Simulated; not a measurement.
# As2Sn2O9Rb2, r2SCAN: a self-consistent calculation at fixed positions

Program: an electronic-structure code (development build), plane waves with its own PAW datasets. The cell is a known structure type with other elements put in, at an estimated volume. It was generated, and needn't be a real material.

## Input

Lengths are in Å, energies in eV and positions fractional. Keys for the starting density, mixing and convergence are left out.

```yaml
crystal:
  lattice:
    - [7.463795, 0.0, 0.0]
    - [-0.766532, 8.430963, 0.0]
    - [-1.625756, -1.691816, 4.62538]
  atoms:
    - { symbol: As, position: [0.8555, 0.2769, 0.1248] }
    - { symbol: As, position: [0.1445, 0.7231, 0.8752] }
    - { symbol: Sn, position: [0.7241, 0.4694, 0.6738] }
    - { symbol: Sn, position: [0.2759, 0.5306, 0.3262] }
    - { symbol: O, position: [0.79, 0.2812, 0.436] }
    - { symbol: O, position: [0.21, 0.7188, 0.564] }
    - { symbol: O, position: [0.772, 0.1098, 0.878] }
    - { symbol: O, position: [0.228, 0.8902, 0.122] }
    - { symbol: O, position: [0.762, 0.432, 0.041] }
    - { symbol: O, position: [0.238, 0.568, 0.959] }
    - { symbol: O, position: [0.913, 0.6721, 0.792] }
    - { symbol: O, position: [0.087, 0.3279, 0.208] }
    - { symbol: O, position: [0.5, 0.5, 0.5] }
    - { symbol: Rb, position: [0.7033, 0.8477, 0.2835] }
    - { symbol: Rb, position: [0.2967, 0.1523, 0.7165] }
kpoints:
  mp_grid: { grid: [3, 3, 4], shift: [0.5, 0.0, 0.0] }
magnetization:
  spin_polarized: false
scf:
  occupations: { method: cold, width: 0.0157 }
  lower_state_search: "off"
hamiltonian:
  pseudopotentials: { kind: paw }
  xc: r2scan
basis:
  ecutwfc: 500
```

## Result

- Free energy: -33472.7702 eV per cell, -2231.5180 eV per atom (its zero depends on the PAW datasets)
- Energy extrapolated to zero smearing: -33472.7702 eV per cell
- Valence electrons: 130
- k-points at the start of the run: 19
- Spin: not polarised

Electrons near each atom are the smooth valence density's integral over a sphere (radii in Å: As 1.40, Sn 1.40, O 0.95, Rb 1.40). The spheres may overlap, only waves up to 11 Å⁻¹ are summed, and the values aren't ionic charges.

| Atom | Electrons |
|---|---|
| As 1 | 17.68 |
| As 2 | 17.68 |
| Sn 3 | 13.54 |
| Sn 4 | 13.54 |
| O 5 | 5.80 |
| O 6 | 5.80 |
| O 7 | 5.99 |
| O 8 | 5.99 |
| O 9 | 5.94 |
| O 10 | 5.94 |
| O 11 | 5.97 |
| O 12 | 5.97 |
| O 13 | 6.11 |
| Rb 14 | 7.42 |
| Rb 15 | 7.42 |

Long-wave Fourier components of the smooth valence density, as its integral over the cell times exp(-iG·r), in electrons:

| h k l | d, Å | Re | Im |
|---|---|---|---|
| 0 1 0 | 7.918 | -35.5 | 0.00 |
| 1 0 0 | 6.941 | 17.7 | 0.00 |
| 1 -1 0 | 5.838 | -31.3 | 0.00 |
| 0 1 -1 | 4.771 | 21.0 | 0.00 |
| 1 1 0 | 4.764 | 29.8 | 0.00 |
| 1 0 -1 | 4.703 | 19.9 | 0.00 |
| 0 0 1 | 4.625 | 10.5 | 0.00 |
| 1 1 -1 | 4.483 | 9.24 | 0.00 |
| 0 2 0 | 3.959 | -8.29 | 0.00 |
| 1 -2 0 | 3.784 | -6.99 | 0.00 |
| 1 -1 -1 | 3.712 | -52.3 | 0.00 |
| 0 2 -1 | 3.700 | -38.9 | 0.00 |
| 1 -1 1 | 3.544 | 14.1 | 0.00 |
| 0 1 1 | 3.504 | -5.78 | 0.00 |

This state isn't known to be the ground state.
